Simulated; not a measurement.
# W2P2, a composed functional: a self-consistent calculation at fixed positions

Program: an electronic-structure code (development build), plane waves with its own PAW datasets. The cell is a known structure type with other elements put in, then strained and with its atoms displaced. It was generated, and needn't be a real material.

## Input

Lengths are in Å, energies in eV and positions fractional. Keys for the starting density, mixing and convergence are left out.

```yaml
crystal:
  lattice:
    - [1.617519, 3.01823, 0.04237]
    - [-1.646303, 3.034849, 0.102442]
    - [-0.1175, 0.163534, 6.479948]
  atoms:
    - { symbol: W, position: [0.967689, 0.049965, 0.016423], spin: 1.0 }
    - { symbol: W, position: [0.981923, 0.053297, 0.466652], spin: 1.0 }
    - { symbol: P, position: [0.28701, 0.28996, 0.2321] }
    - { symbol: P, position: [0.642906, 0.647621, 0.715982] }
kpoints:
  mp_grid: { grid: [4, 4, 2], shift: [0, 0, 0] }
magnetization:
  spin_polarized: true
scf:
  occupations: { method: gaussian, width: 0.0421 }
hamiltonian:
  pseudopotentials: { kind: paw }
  xc:
    exchange: pbe
    correlation: pbe
    exx: { coeff: 0.394, omega: 0.299 }
basis:
  ecutwfc: 420
```

## Result

The hybrid ran on the mesh above. Its free energy and density were then corrected to a 6×6×3 mesh, by adding the change that a PBE run showed between the two meshes.

- Free energy: -22284.8390 eV per cell, -5571.2097 eV per atom (its zero depends on the PAW datasets)
- Valence electrons: 38
- k-points at the start of the run: 20
- Spin: collinear
- Total spin moment of the cell: about 0.1 μB

Electrons near each atom are the smooth valence density's integral over a sphere (radii in Å: W 1.40, P 1.39). The spheres may overlap, only waves up to 11 Å⁻¹ are summed, and the values aren't ionic charges. The spin moments are the program's own, from other spheres that don't overlap.

| Atom | Electrons | Spin moment, μB |
|---|---|---|
| W 1 | 12.53 | 0.03 |
| W 2 | 12.66 | 0.01 |
| P 3 | 5.59 | 0.00 |
| P 4 | 4.83 | -0.01 |

Long-wave Fourier components of the smooth valence density, as its integral over the cell times exp(-iG·r), in electrons:

| h k l | d, Å | Re | Im |
|---|---|---|---|
| 0 0 1 | 6.471 | -0.20 | -3.83 |
| 0 0 2 | 3.236 | 11.1 | 0.17 |
| 1 1 0 | 3.024 | 12.4 | -3.45 |
| 0 1 0 | 2.881 | 11.8 | -4.84 |
| 1 0 0 | 2.861 | 12.2 | 1.81 |
| 1 1 1 | 2.792 | 1.74 | 0.05 |
| 1 1 -1 | 2.689 | -1.31 | 2.12 |
| 0 1 1 | 2.688 | -2.68 | -2.72 |
| 1 0 -1 | 2.625 | 1.97 | 2.64 |
| 1 0 1 | 2.608 | -1.68 | -2.15 |
| 0 1 -1 | 2.580 | 2.88 | 2.03 |
| 1 1 2 | 2.265 | 9.96 | -0.11 |
| 0 1 2 | 2.213 | 9.25 | -1.61 |
| 1 1 -2 | 2.157 | 8.65 | -2.12 |

This state isn't known to be the ground state.
